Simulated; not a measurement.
# Ca2Au4, a composed functional: a self-consistent calculation at fixed positions

Program: an electronic-structure code (development build), plane waves with its own PAW datasets. The cell is strained, with displaced atoms. It was generated, and needn't be a real material.

## Input

Lengths are in Å, energies in eV and positions fractional. Keys for the starting density, mixing and convergence are left out.

```yaml
crystal:
  lattice:
    - [-2.36349, 3.639607, 4.14003]
    - [4.727109, 0.000372, -0.000253]
    - [2.364062, 3.641488, -4.141358]
  atoms:
    - { symbol: Ca, position: [0.783596, 0.548834, 0.695239] }
    - { symbol: Ca, position: [0.196846, 0.44992, 0.288874] }
    - { symbol: Au, position: [0.221389, 0.166596, 0.876425] }
    - { symbol: Au, position: [0.622051, 0.186645, 0.274419] }
    - { symbol: Au, position: [0.777923, 0.820504, 0.114829] }
    - { symbol: Au, position: [0.380746, 0.824335, 0.729055] }
kpoints:
  mp_grid: { grid: [2, 3, 2], shift: [0, 0, 0] }
magnetization:
  spin_polarized: false
scf:
  occupations: { method: fermi_dirac }
hamiltonian:
  pseudopotentials: { kind: paw }
  xc:
    exchange: pbe
    correlation: pbe
    exx: { coeff: 0.259, omega: 0.279 }
basis:
  ecutwfc: 420
```

## Result

The hybrid ran on the mesh above. Its free energy and density were then corrected to a 4×5×4 mesh, by adding the change that a PBE run showed between the two meshes.

- Free energy: -56248.4765 eV per cell, -9374.7461 eV per atom (its zero depends on the PAW datasets)
- Valence electrons: 96
- k-points at the start of the run: 8
- Spin: not polarised

Electrons near each atom are the smooth valence density's integral over a sphere (radii in Å: Ca 1.40, Au 1.40). The spheres may overlap, only waves up to 11 Å⁻¹ are summed, and the values aren't ionic charges.

| Atom | Electrons |
|---|---|
| Ca 1 | 8.31 |
| Ca 2 | 8.31 |
| Au 3 | 17.89 |
| Au 4 | 17.89 |
| Au 5 | 17.90 |
| Au 6 | 17.90 |

Long-wave Fourier components of the smooth valence density, as its integral over the cell times exp(-iG·r), in electrons:

| h k l | d, Å | Re | Im |
|---|---|---|---|
| 0 0 1 | 5.469 | 14.6 | 0.48 |
| 1 0 0 | 5.467 | -13.6 | 0.49 |
| 1 0 -1 | 4.141 | -21.0 | 0.50 |
| 1 -1 -1 | 4.106 | 15.5 | -0.52 |
| 0 1 0 | 4.105 | 12.6 | 0.07 |
| 0 1 1 | 3.965 | -0.69 | 3.08 |
| 1 -1 0 | 3.965 | 1.22 | -1.71 |
| 1 0 1 | 3.640 | 30.4 | -1.22 |
| 1 -1 -2 | 2.864 | 18.0 | 1.09 |
| 0 1 -1 | 2.864 | 18.9 | -0.80 |
| 2 -1 -1 | 2.863 | -17.3 | 0.87 |
| 1 1 0 | 2.863 | -16.3 | -1.46 |
| 0 0 2 | 2.735 | -27.6 | -0.32 |
| 2 0 0 | 2.733 | -27.7 | -1.18 |

This state isn't known to be the ground state.
